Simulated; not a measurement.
# F12ZrV2Hf, a composed functional: a self-consistent calculation at fixed positions

Program: an electronic-structure code (development build), plane waves with its own PAW datasets. The cell is a stack of two films. It was generated, and needn't be a real material.

## Input

Lengths are in Å, energies in eV and positions fractional. Keys for the starting density, mixing and convergence are left out.

```yaml
crystal:
  lattice:
    - [5.691508, -0.00406, 0.015197]
    - [2.84927, -4.944076, 0.017061]
    - [0.027271, -0.019606, 10.193469]
  atoms:
    - { symbol: F, position: [0.377021, 0.431924, 0.415035] }
    - { symbol: F, position: [0.911711, 0.406588, 0.406988] }
    - { symbol: F, position: [0.74871, 0.718711, 0.171927] }
    - { symbol: F, position: [0.215231, 0.738115, 0.185931] }
    - { symbol: F, position: [0.915, 0.896482, 0.399978] }
    - { symbol: F, position: [0.237764, 0.248203, 0.176119] }
    - { symbol: Zr, position: [0.05407, 0.567885, 0.28917] }
    - { symbol: V, position: [0.41685, 0.897433, 0.066822] }
    - { symbol: F, position: [0.326808, 0.238291, 0.550722] }
    - { symbol: F, position: [0.985417, 0.918335, 0.79283] }
    - { symbol: F, position: [0.020636, 0.399821, 0.793137] }
    - { symbol: F, position: [0.330933, 0.756831, 0.542571] }
    - { symbol: F, position: [0.822486, 0.75775, 0.558999] }
    - { symbol: F, position: [0.517706, 0.402699, 0.786783] }
    - { symbol: V, position: [0.165958, 0.580334, 0.674727] }
    - { symbol: Hf, position: [0.837571, 0.26323, 0.903268] }
kpoints:
  mp_grid: { grid: [4, 4, 2], shift: [0.0, 0.5, 0.5] }
magnetization:
  spin_polarized: false
scf:
  occupations: { method: fermi_dirac, width: 0.0244 }
  lower_state_search: "off"
hamiltonian:
  pseudopotentials: { kind: paw }
  xc:
    exchange: { pbe: { weight: 1.0, kappa: 0.68, mu: 0.175 } }
    correlation: pbesol
basis:
  ecutwfc: 420
```

## Result

- Free energy: -35295.4978 eV per cell, -2205.9686 eV per atom (its zero depends on the PAW datasets)
- Energy extrapolated to zero smearing: -35295.4615 eV per cell
- Valence electrons: 148
- k-points at the start of the run: 16
- Spin: not polarised

Electrons near each atom are the smooth valence density's integral over a sphere (radii in Å: F 0.96, Zr 1.40, V 1.40, Hf 1.40). The spheres may overlap, only waves up to 11 Å⁻¹ are summed, and the values aren't ionic charges.

| Atom | Electrons |
|---|---|
| F 1 | 6.65 |
| F 2 | 6.71 |
| F 3 | 6.79 |
| F 4 | 6.74 |
| F 5 | 6.67 |
| F 6 | 6.75 |
| Zr 7 | 10.96 |
| V 8 | 11.83 |
| F 9 | 6.50 |
| F 10 | 6.70 |
| F 11 | 6.75 |
| F 12 | 6.50 |
| F 13 | 6.52 |
| F 14 | 6.73 |
| V 15 | 11.96 |
| Hf 16 | 24.01 |

Long-wave Fourier components of the smooth valence density, as its integral over the cell times exp(-iG·r), in electrons:

| h k l | d, Å | Re | Im |
|---|---|---|---|
| 0 0 1 | 10.193 | 0.27 | 5.73 |
| 0 0 2 | 5.097 | -4.47 | 8.87 |
| 0 1 0 | 4.942 | -21.8 | -0.46 |
| 1 1 0 | 4.935 | 1.74 | 5.71 |
| 1 0 0 | 4.929 | 26.9 | -7.91 |
| 0 1 1 | 4.454 | 34.0 | -21.5 |
| 1 1 1 | 4.453 | 11.9 | -7.40 |
| 1 0 1 | 4.442 | -13.0 | 22.4 |
| 0 1 -1 | 4.440 | -5.67 | -12.0 |
| 1 0 -1 | 4.433 | 8.19 | 9.48 |
| 1 1 -1 | 4.431 | 14.4 | -54.4 |
| 1 1 2 | 3.557 | 7.30 | 9.33 |
| 0 1 2 | 3.555 | 52.3 | -14.4 |
| 1 0 2 | 3.548 | -49.4 | 32.1 |

This state isn't known to be the ground state.
